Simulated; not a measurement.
# EuKS2, a composed functional: a self-consistent calculation at fixed positions

Program: an electronic-structure code (development build), plane waves with its own PAW datasets. The cell matches entry 2105800 of the Crystallography Open Database, at 0.979 times its volume per atom.

## Input

Lengths are in Å, energies in eV and positions fractional. Keys for the starting density, mixing and convergence are left out.

```yaml
crystal:
  lattice:
    - [2.0346771, 1.1747218, 7.222709]
    - [-2.0346771, 1.1747218, 7.222709]
    - [0.0, -2.3494436, 7.222709]
  atoms:
    - { symbol: Eu, position: [0.5, 0.5, 0.5], spin: 7.0 }
    - { symbol: K, position: [0.0, 0.0, 0.0] }
    - { symbol: S, position: [0.23536, 0.23536, 0.23536] }
    - { symbol: S, position: [0.76464, 0.76464, 0.76464] }
kpoints:
  mp_grid: { grid: [5, 5, 5], shift: [0, 0, 0] }
magnetization:
  spin_polarized: true
scf:
  occupations: { method: fermi_dirac }
hamiltonian:
  pseudopotentials: { kind: paw }
  xc: { exchange: pbesol, correlation: pbesol, exx: { coeff: 0.335 } }
basis:
  ecutwfc: 420
```

## Result

- Free energy: -12021.6593 eV per cell, -3005.4148 eV per atom (its zero depends on the PAW datasets)
- Energy extrapolated to zero smearing: -12021.6593 eV per cell
- Valence electrons: 38
- k-points at the start of the run: 19
- Spin: collinear
- Total spin moment of the cell: about 6.0 μB

Electrons near each atom are the smooth valence density's integral over a sphere (radii in Å: Eu 1.40, K 1.40, S 1.32). The spheres may overlap, only waves up to 11 Å⁻¹ are summed, and the values aren't ionic charges. The spin moments are the program's own, from other spheres that don't overlap.

| Atom | Electrons | Spin moment, μB |
|---|---|---|
| Eu 1 | 14.56 | 6.04 |
| K 2 | 7.86 | 0.00 |
| S 3 | 5.42 | -0.05 |
| S 4 | 5.42 | -0.05 |

Long-wave Fourier components of the smooth valence density, as its integral over the cell times exp(-iG·r), in electrons:

| h k l | d, Å | Re | Im |
|---|---|---|---|
| 1 1 1 | 7.223 | -9.96 | 0.00 |
| 2 2 2 | 3.611 | 10.8 | 0.00 |
| 0 1 0 | 3.478 | -4.30 | 0.00 |
| 1 0 0 | 3.478 | -4.30 | 0.00 |
| 0 0 1 | 3.478 | -4.30 | 0.00 |
| 0 1 1 | 3.351 | 9.61 | 0.00 |
| 1 0 1 | 3.351 | 9.61 | 0.00 |
| 1 1 0 | 3.351 | 9.61 | 0.00 |
| 1 1 2 | 2.954 | 19.3 | 0.00 |
| 1 2 1 | 2.954 | 19.3 | 0.00 |
| 2 1 1 | 2.954 | 19.3 | 0.00 |
| 1 2 2 | 2.734 | -2.07 | 0.00 |
| 2 1 2 | 2.734 | -2.07 | 0.00 |
| 2 2 1 | 2.734 | -2.07 | 0.00 |

This state isn't known to be the ground state.
